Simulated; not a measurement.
# Mn4Cr8S16, a composed functional: a self-consistent calculation at fixed positions

Program: an electronic-structure code (development build), plane waves with its own PAW datasets. The cell is disordered. It was generated, and needn't be a real material.

## Input

Lengths are in Å, energies in eV and positions fractional. Keys for the starting density, mixing and convergence are left out.

```yaml
crystal:
  lattice:
    - [9.010888, -1.290135, -0.611609]
    - [0.619122, 7.377447, 0.469047]
    - [1.625184, 0.488727, 8.312654]
  atoms:
    - { symbol: Mn, position: [0.223948, 0.093021, 0.183035] }
    - { symbol: Mn, position: [0.63157, 0.127671, 0.831295] }
    - { symbol: Mn, position: [0.946398, 0.997597, 0.791757] }
    - { symbol: Mn, position: [0.678344, 0.939554, 0.543341] }
    - { symbol: Cr, position: [0.439354, 0.779464, 0.885063] }
    - { symbol: Cr, position: [0.184586, 0.580846, 0.774511] }
    - { symbol: Cr, position: [0.735625, 0.687005, 0.961371] }
    - { symbol: Cr, position: [0.892296, 0.370677, 0.86922] }
    - { symbol: Cr, position: [0.435409, 0.66404, 0.508053] }
    - { symbol: Cr, position: [0.756309, 0.960622, 0.188705] }
    - { symbol: Cr, position: [0.071537, 0.431437, 0.133767] }
    - { symbol: Cr, position: [0.896427, 0.378738, 0.471111] }
    - { symbol: S, position: [0.190551, 0.498913, 0.409709] }
    - { symbol: S, position: [0.717641, 0.573571, 0.662121] }
    - { symbol: S, position: [0.52924, 0.198118, 0.131174] }
    - { symbol: S, position: [0.482404, 0.587045, 0.176998] }
    - { symbol: S, position: [0.384231, 0.25938, 0.385772] }
    - { symbol: S, position: [0.596268, 0.318503, 0.538112] }
    - { symbol: S, position: [0.773357, 0.332607, 0.193255] }
    - { symbol: S, position: [0.124949, 0.164639, 0.518194] }
    - { symbol: S, position: [0.69659, 0.595844, 0.335762] }
    - { symbol: S, position: [0.243895, 0.956881, 0.713966] }
    - { symbol: S, position: [0.17956, 0.840742, 0.461134] }
    - { symbol: S, position: [0.244933, 0.734949, 0.163455] }
    - { symbol: S, position: [0.996107, 0.786369, 0.072499] }
    - { symbol: S, position: [0.334711, 0.292033, 0.680673] }
    - { symbol: S, position: [0.914638, 0.76104, 0.423473] }
    - { symbol: S, position: [0.395399, 0.402577, 0.939853] }
kpoints:
  mp_grid: { grid: [2, 3, 2], shift: [0.5, 0.0, 0.5] }
magnetization:
  spin_polarized: false
scf:
  occupations: { method: fermi_dirac }
  lower_state_search: "off"
hamiltonian:
  pseudopotentials: { kind: paw }
  xc: { exchange: { slater: 0.9, pbe: 0.1 }, correlation: lda }
basis:
  ecutwfc: 420
```

## Result

- Free energy: -55995.5827 eV per cell, -1999.8422 eV per atom (its zero depends on the PAW datasets)
- Energy extrapolated to zero smearing: -55994.4724 eV per cell
- Valence electrons: 268
- k-points at the start of the run: 6
- Spin: not polarised

Electrons near each atom are the smooth valence density's integral over a sphere (radii in Å: Mn 1.40, Cr 1.40, S 1.32). The spheres may overlap, only waves up to 11 Å⁻¹ are summed, and the values aren't ionic charges.

| Atom | Electrons |
|---|---|
| Mn 1 | 13.86 |
| Mn 2 | 13.87 |
| Mn 3 | 13.84 |
| Mn 4 | 13.84 |
| Cr 5 | 12.79 |
| Cr 6 | 12.76 |
| Cr 7 | 12.77 |
| Cr 8 | 12.76 |
| Cr 9 | 12.76 |
| Cr 10 | 12.73 |
| Cr 11 | 12.80 |
| Cr 12 | 12.83 |
| S 13 | 5.16 |
| S 14 | 5.07 |
| S 15 | 5.11 |
| S 16 | 5.13 |
| S 17 | 5.16 |
| S 18 | 5.17 |
| S 19 | 5.13 |
| S 20 | 5.17 |
| S 21 | 5.20 |
| S 22 | 5.14 |
| S 23 | 5.12 |
| S 24 | 5.16 |
| S 25 | 5.08 |
| S 26 | 5.12 |
| S 27 | 5.07 |
| S 28 | 5.03 |

Long-wave Fourier components of the smooth valence density, as the integral over the cell of the density times exp(-iG·r), in electrons:

| h k l | d, Å | Re | Im |
|---|---|---|---|
| 1 0 0 | 9.034 | 3.06 | 14.6 |
| 0 0 1 | 8.340 | 6.43 | 10.8 |
| 0 1 0 | 7.327 | -5.66 | 6.39 |
| 1 0 1 | 6.550 | -1.89 | -2.40 |
| 0 1 1 | 5.944 | -3.48 | 6.04 |
| 1 -1 0 | 5.925 | -10.3 | 29.0 |
| 1 0 -1 | 5.778 | 14.7 | 9.21 |
| 1 1 0 | 5.482 | -6.40 | -1.39 |
| 0 1 -1 | 5.150 | 8.55 | -2.57 |
| 1 1 1 | 5.023 | -13.9 | 21.1 |
| 1 -1 -1 | 4.910 | 9.17 | 10.9 |
| 1 -1 1 | 4.754 | -15.7 | -17.9 |
| 2 0 0 | 4.517 | -22.2 | -1.07 |
| 1 1 -1 | 4.238 | -1.03 | -14.7 |

This state isn't known to be the ground state. Spin polarisation was switched off, and a magnetic state may lie much lower.
